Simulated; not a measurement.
# AuZn2CuTe2AgSb, a composed functional +U: a self-consistent calculation at fixed positions

Program: an electronic-structure code (development build), plane waves with its own PAW datasets. The cell is a stack of two films. It was generated, and needn't be a real material.

## Input

Lengths are in Å, energies in eV and positions fractional. Keys for the starting density, mixing and convergence are left out.

```yaml
crystal:
  lattice:
    - [4.372743, 0.033569, -0.022039]
    - [-2.215441, -3.678413, 0.037566]
    - [-0.054585, -0.075919, 10.688632]
  atoms:
    - { symbol: Au, position: [0.157427, 0.003011, 0.287588] }
    - { symbol: Zn, position: [0.168417, 0.017068, 0.041123] }
    - { symbol: Zn, position: [0.530569, 0.704479, 0.20432] }
    - { symbol: Cu, position: [0.818414, 0.317322, 0.127181] }
    - { symbol: Te, position: [0.052774, 0.322322, 0.583497] }
    - { symbol: Te, position: [0.742791, 0.675886, 0.923109] }
    - { symbol: Ag, position: [0.710521, 0.648401, 0.431644] }
    - { symbol: Sb, position: [0.345059, 0.985969, 0.757577] }
kpoints:
  mp_grid: { grid: [5, 5, 2], shift: [0.0, 0.5, 0.0] }
magnetization:
  spin_polarized: true
scf:
  occupations: { method: fermi_dirac }
hamiltonian:
  pseudopotentials: { kind: paw }
  xc: { exchange: r2scan, correlation: pbesol }
  hubbard:
    projectors: all-electron-ortho-atomic
    sites: [{ species: Cu, l: d, u_eff: 1.35 }]
basis:
  ecutwfc: 500
```

## Result

- Free energy: -54600.7955 eV per cell, -6825.0994 eV per atom (its zero depends on the PAW datasets)
- Energy extrapolated to zero smearing: -54600.7622 eV per cell
- Valence electrons: 128
- k-points at the start of the run: 26
- Spin: collinear, with every site's spin moment under 0.01 μB

Electrons near each atom are the smooth valence density's integral over a sphere (radii in Å: Au 1.40, Zn 1.40, Cu 1.40, Te 1.40, Ag 1.40, Sb 1.40). The spheres may overlap, only waves up to 11 Å⁻¹ are summed, and the values aren't ionic charges.

| Atom | Electrons |
|---|---|
| Au 1 | 18.07 |
| Zn 2 | 11.86 |
| Zn 3 | 11.41 |
| Cu 4 | 18.54 |
| Te 5 | 14.08 |
| Te 6 | 14.47 |
| Ag 7 | 18.28 |
| Sb 8 | 12.98 |

Eigenvalues of the Hubbard occupation matrices (spin up; spin down):

- Cu 4 3d: 0.98 0.98 0.99 0.99 0.99; 0.98 0.98 0.99 0.99 0.99

Long-wave Fourier components of the smooth valence density, as its integral over the cell times exp(-iG·r), in electrons:

| h k l | d, Å | Re | Im |
|---|---|---|---|
| 0 0 1 | 10.687 | 7.43 | -23.9 |
| 0 0 2 | 5.344 | -1.97 | -7.78 |
| 1 -1 0 | 3.780 | 17.3 | -17.6 |
| 1 0 0 | 3.728 | 10.2 | 9.50 |
| 0 1 0 | 3.661 | 5.73 | 5.60 |
| 1 -1 -1 | 3.582 | -6.13 | -1.38 |
| 0 0 3 | 3.562 | -7.19 | -2.92 |
| 1 -1 1 | 3.546 | -11.2 | -20.2 |
| 1 0 -1 | 3.522 | -11.3 | 8.62 |
| 1 0 1 | 3.519 | 8.01 | 1.29 |
| 0 1 1 | 3.479 | 10.2 | -1.22 |
| 0 1 -1 | 3.448 | 6.42 | -2.50 |
| 1 -1 -2 | 3.109 | -8.03 | -27.4 |
| 1 -1 2 | 3.063 | 34.3 | 32.5 |

This state isn't known to be the ground state.
